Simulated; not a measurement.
# Hf2Sb4O8Yb2, r2SCAN: a self-consistent calculation at fixed positions

Program: an electronic-structure code (development build), plane waves with its own PAW datasets. The cell is a slab in vacuum. It was generated, and needn't be a real material.

## Input

Lengths are in Å, energies in eV and positions fractional. Keys for the starting density, mixing and convergence are left out.

```yaml
crystal:
  lattice:
    - [8.678819, 0.0, 0.0]
    - [0.041104, 3.719532, 0.0]
    - [0.0, 0.0, 22.8287664]
  atoms:
    - { symbol: Hf, position: [0.509957, 0.996524, 0.3768676] }
    - { symbol: Hf, position: [0.506672, 0.956131, 0.54554723] }
    - { symbol: Sb, position: [0.731593, 0.476302, 0.46548256] }
    - { symbol: Sb, position: [0.742669, 0.466473, 0.62766276] }
    - { symbol: Sb, position: [0.270477, 0.501151, 0.4649333] }
    - { symbol: Sb, position: [0.2807, 0.451085, 0.62544755] }
    - { symbol: O, position: [0.858397, 0.510524, 0.37521487] }
    - { symbol: O, position: [0.875523, 0.461763, 0.54035116] }
    - { symbol: O, position: [0.865353, 0.973193, 0.45987846] }
    - { symbol: O, position: [0.864397, 0.956851, 0.62175223] }
    - { symbol: O, position: [0.145027, 0.500242, 0.37233725] }
    - { symbol: O, position: [0.17, 0.455556, 0.54059399] }
    - { symbol: O, position: [0.160392, 0.009011, 0.45667541] }
    - { symbol: O, position: [0.15101, 0.975715, 0.61901006] }
    - { symbol: Yb, position: [0.002909, 0.026516, 0.38123442] }
    - { symbol: Yb, position: [0.017574, 0.96098, 0.54576363] }
kpoints:
  mp_grid: { grid: [2, 5, 1], shift: [0.5, 0.0, 0.0] }
magnetization:
  spin_polarized: false
scf:
  occupations: { method: fermi_dirac }
  lower_state_search: standard
hamiltonian:
  pseudopotentials: { kind: paw }
  xc: r2scan
efield:
  axis: 3
  dipole_correction: true
  amplitude: -0.125
basis:
  ecutwfc: 500
```

## Result

- Free energy: -89618.2072 eV per cell, -5601.1380 eV per atom (its zero depends on the PAW datasets)
- Energy extrapolated to zero smearing: -89617.9313 eV per cell
- Valence electrons: 208
- k-points at the start of the run: 5
- Spin: not polarised

Electrons near each atom are the smooth valence density's integral over a sphere (radii in Å: Hf 1.40, Sb 1.40, O 0.95, Yb 1.40). The spheres may overlap, only waves up to 11 Å⁻¹ are summed, and the values aren't ionic charges.

| Atom | Electrons |
|---|---|
| Hf 1 | 23.52 |
| Hf 2 | 23.70 |
| Sb 3 | 13.03 |
| Sb 4 | 12.98 |
| Sb 5 | 13.29 |
| Sb 6 | 13.03 |
| O 7 | 5.61 |
| O 8 | 5.76 |
| O 9 | 5.75 |
| O 10 | 5.69 |
| O 11 | 5.60 |
| O 12 | 5.85 |
| O 13 | 5.80 |
| O 14 | 5.72 |
| Yb 15 | 22.29 |
| Yb 16 | 22.48 |

Long-wave Fourier components of the smooth valence density, as its integral over the cell times exp(-iG·r), in electrons:

| h k l | d, Å | Re | Im |
|---|---|---|---|
| 0 0 1 | 22.829 | -173 | -5.75 |
| 0 0 2 | 11.414 | 89.3 | 5.70 |
| 1 0 0 | 8.678 | 18.1 | -2.05 |
| 1 0 1 | 8.112 | -14.6 | 1.58 |
| 1 0 -1 | 8.112 | -16.4 | 2.99 |
| 0 0 3 | 7.610 | -2.46 | 2.62 |
| 1 0 2 | 6.908 | 6.83 | -1.48 |
| 1 0 -2 | 6.908 | 10.6 | -3.86 |
| 1 0 3 | 5.721 | 1.87 | 1.42 |
| 1 0 -3 | 5.721 | -3.23 | 3.70 |
| 0 0 4 | 5.707 | -45.4 | -16.7 |
| 1 0 4 | 4.768 | -7.66 | -1.24 |
| 1 0 -4 | 4.768 | -2.48 | -1.89 |
| 0 0 5 | 4.566 | 41.6 | 29.9 |

This state isn't known to be the ground state.
